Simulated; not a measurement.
# Rh5Sr2B4, PBE with spin-orbit coupling: a self-consistent calculation at fixed positions

Program: an electronic-structure code (development build), plane waves with its own PAW datasets. The cell matches entry 1511511 of the Crystallography Open Database, at 0.986 times its volume per atom.

## Input

Lengths are in Å, energies in eV and positions fractional. Keys for the starting density, mixing and convergence are left out.

```yaml
crystal:
  lattice:
    - [-5.51091, 0.0, 0.0]
    - [2.755455, 0.0, 5.785112]
    - [2.755455, 4.979427, 0.0]
  atoms:
    - { symbol: Rh, position: [0.25, 0.5, 0.5] }
    - { symbol: Rh, position: [0.75, 0.5, 0.5] }
    - { symbol: Rh, position: [0.0, 0.0, 0.5] }
    - { symbol: Rh, position: [0.5, 0.0, 0.5] }
    - { symbol: Rh, position: [0.5, 0.0, 0.0] }
    - { symbol: Sr, position: [0.1433, 0.2866, 0.0] }
    - { symbol: Sr, position: [0.8567, 0.7134, 0.0] }
    - { symbol: B, position: [0.465, 0.258, 0.672] }
    - { symbol: B, position: [0.793, 0.258, 0.328] }
    - { symbol: B, position: [0.535, 0.742, 0.328] }
    - { symbol: B, position: [0.207, 0.742, 0.672] }
kpoints:
  mp_grid: { grid: [4, 3, 4], shift: [0.0, 0.0, 0.5] }
magnetization:
  noncollinear: true
  spin_orbit: true
scf:
  occupations: { method: gaussian, width: 0.0496 }
hamiltonian:
  pseudopotentials: { kind: paw_fr }
  xc: pbe
basis:
  ecutwfc: 420
```

## Result

- Free energy: -39742.8822 eV per cell, -3612.9893 eV per atom (its zero depends on the PAW datasets)
- Energy extrapolated to zero smearing: -39742.8799 eV per cell
- Valence electrons: 117
- k-points at the start of the run: 48 (the crystal's symmetry wasn't imposed)
- Spin: spinor wavefunctions, with every site's spin moment under 0.01 μB

Electrons near each atom are the smooth valence density's integral over a sphere (radii in Å: Rh 1.40, Sr 1.40, B 1.15). The spheres may overlap, only waves up to 11 Å⁻¹ are summed, and the values aren't ionic charges.

| Atom | Electrons |
|---|---|
| Rh 1 | 16.68 |
| Rh 2 | 16.68 |
| Rh 3 | 16.55 |
| Rh 4 | 16.55 |
| Rh 5 | 16.49 |
| Sr 6 | 8.15 |
| Sr 7 | 8.15 |
| B 8 | 2.95 |
| B 9 | 2.95 |
| B 10 | 2.95 |
| B 11 | 2.95 |

Long-wave Fourier components of the smooth valence density, as its integral over the cell times exp(-iG·r), in electrons:

| h k l | d, Å | Re | Im |
|---|---|---|---|
| 0 1 0 | 5.785 | 10.9 | 0.00 |
| 0 0 1 | 4.979 | -32.5 | 0.00 |
| 1 0 0 | 4.451 | -8.28 | 0.00 |
| 1 0 -1 | 4.451 | -8.28 | 0.00 |
| 1 -1 0 | 4.451 | -8.28 | 0.00 |
| 1 -1 -1 | 4.451 | -8.28 | 0.00 |
| 0 1 1 | 3.774 | 10.1 | 0.00 |
| 0 1 -1 | 3.774 | 10.1 | 0.00 |
| 1 1 0 | 3.012 | -17.0 | 0.00 |
| 1 1 -1 | 3.012 | -17.0 | 0.00 |
| 1 -2 0 | 3.012 | -17.0 | 0.00 |
| 1 -2 -1 | 3.012 | -17.0 | 0.00 |
| 0 2 0 | 2.893 | 38.6 | 0.00 |
| 1 0 1 | 2.761 | -1.77 | 0.00 |

This state isn't known to be the ground state.
